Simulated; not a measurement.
# Ru4Pd2Cl8, PBE: a self-consistent calculation at fixed positions

Program: an electronic-structure code (development build), plane waves with its own PAW datasets. The cell is a known structure type with other elements put in, at an estimated volume. It was generated, and needn't be a real material.

## Input

Lengths are in Å, energies in eV and positions fractional. Keys for the starting density, mixing and convergence are left out.

```yaml
crystal:
  lattice:
    - [4.704414, 4.606563, 0.0]
    - [4.704414, -4.606563, 0.0]
    - [0.0, 0.0, -8.453558]
  atoms:
    - { symbol: Ru, position: [0.51277, 0.02903, 0.75] }
    - { symbol: Ru, position: [0.48723, 0.97097, 0.25] }
    - { symbol: Ru, position: [0.02903, 0.51277, 0.25] }
    - { symbol: Ru, position: [0.97097, 0.48723, 0.75] }
    - { symbol: Pd, position: [0.0, 0.0, 0.0] }
    - { symbol: Pd, position: [0.0, 0.0, 0.5] }
    - { symbol: Cl, position: [0.2231, 0.7769, 0.9779] }
    - { symbol: Cl, position: [0.7769, 0.2231, 0.4779] }
    - { symbol: Cl, position: [0.7769, 0.2231, 0.0221] }
    - { symbol: Cl, position: [0.2231, 0.7769, 0.5221] }
    - { symbol: Cl, position: [0.219, 0.219, 0.0] }
    - { symbol: Cl, position: [0.781, 0.781, 0.5] }
    - { symbol: Cl, position: [0.781, 0.781, 0.0] }
    - { symbol: Cl, position: [0.219, 0.219, 0.5] }
kpoints:
  mp_grid: { grid: [3, 3, 2], shift: [0.5, 0.5, 0.5] }
magnetization:
  spin_polarized: false
scf:
  occupations: { method: fermi_dirac }
  lower_state_search: "off"
hamiltonian:
  pseudopotentials: { kind: paw }
  xc: pbe
basis:
  ecutwfc: 420
```

## Result

- Free energy: -46078.0119 eV per cell, -3291.2866 eV per atom (its zero depends on the PAW datasets)
- Energy extrapolated to zero smearing: -46077.3245 eV per cell
- Valence electrons: 156
- k-points at the start of the run: 4
- Spin: not polarised

Electrons near each atom are the smooth valence density's integral over a sphere (radii in Å: Ru 1.40, Pd 1.40, Cl 1.28). The spheres may overlap, only waves up to 11 Å⁻¹ are summed, and the values aren't ionic charges.

| Atom | Electrons |
|---|---|
| Ru 1 | 14.43 |
| Ru 2 | 14.43 |
| Ru 3 | 14.43 |
| Ru 4 | 14.43 |
| Pd 5 | 18.50 |
| Pd 6 | 18.50 |
| Cl 7 | 6.38 |
| Cl 8 | 6.38 |
| Cl 9 | 6.38 |
| Cl 10 | 6.38 |
| Cl 11 | 6.39 |
| Cl 12 | 6.39 |
| Cl 13 | 6.39 |
| Cl 14 | 6.39 |

Long-wave Fourier components of the smooth valence density, as its integral over the cell times exp(-iG·r), in electrons:

| h k l | d, Å | Re | Im |
|---|---|---|---|
| 0 1 0 | 6.583 | 40.8 | 0.00 |
| 1 0 0 | 6.583 | 40.8 | 0.00 |
| 0 1 1 | 5.194 | 3.89 | 0.00 |
| 0 1 -1 | 5.194 | -3.89 | 0.00 |
| 1 0 1 | 5.194 | -3.89 | 0.00 |
| 1 0 -1 | 5.194 | 3.89 | 0.00 |
| 1 1 0 | 4.704 | -18.1 | 0.00 |
| 1 -1 0 | 4.607 | -19.8 | 0.00 |
| 0 0 2 | 4.227 | 18.2 | 0.00 |
| 1 -1 1 | 4.045 | 5.71 | 0.00 |
| 1 -1 -1 | 4.045 | -5.71 | 0.00 |
| 0 1 2 | 3.557 | 32.2 | 0.00 |
| 0 1 -2 | 3.557 | 32.2 | 0.00 |
| 1 0 2 | 3.557 | 32.2 | 0.00 |

This state isn't known to be the ground state.
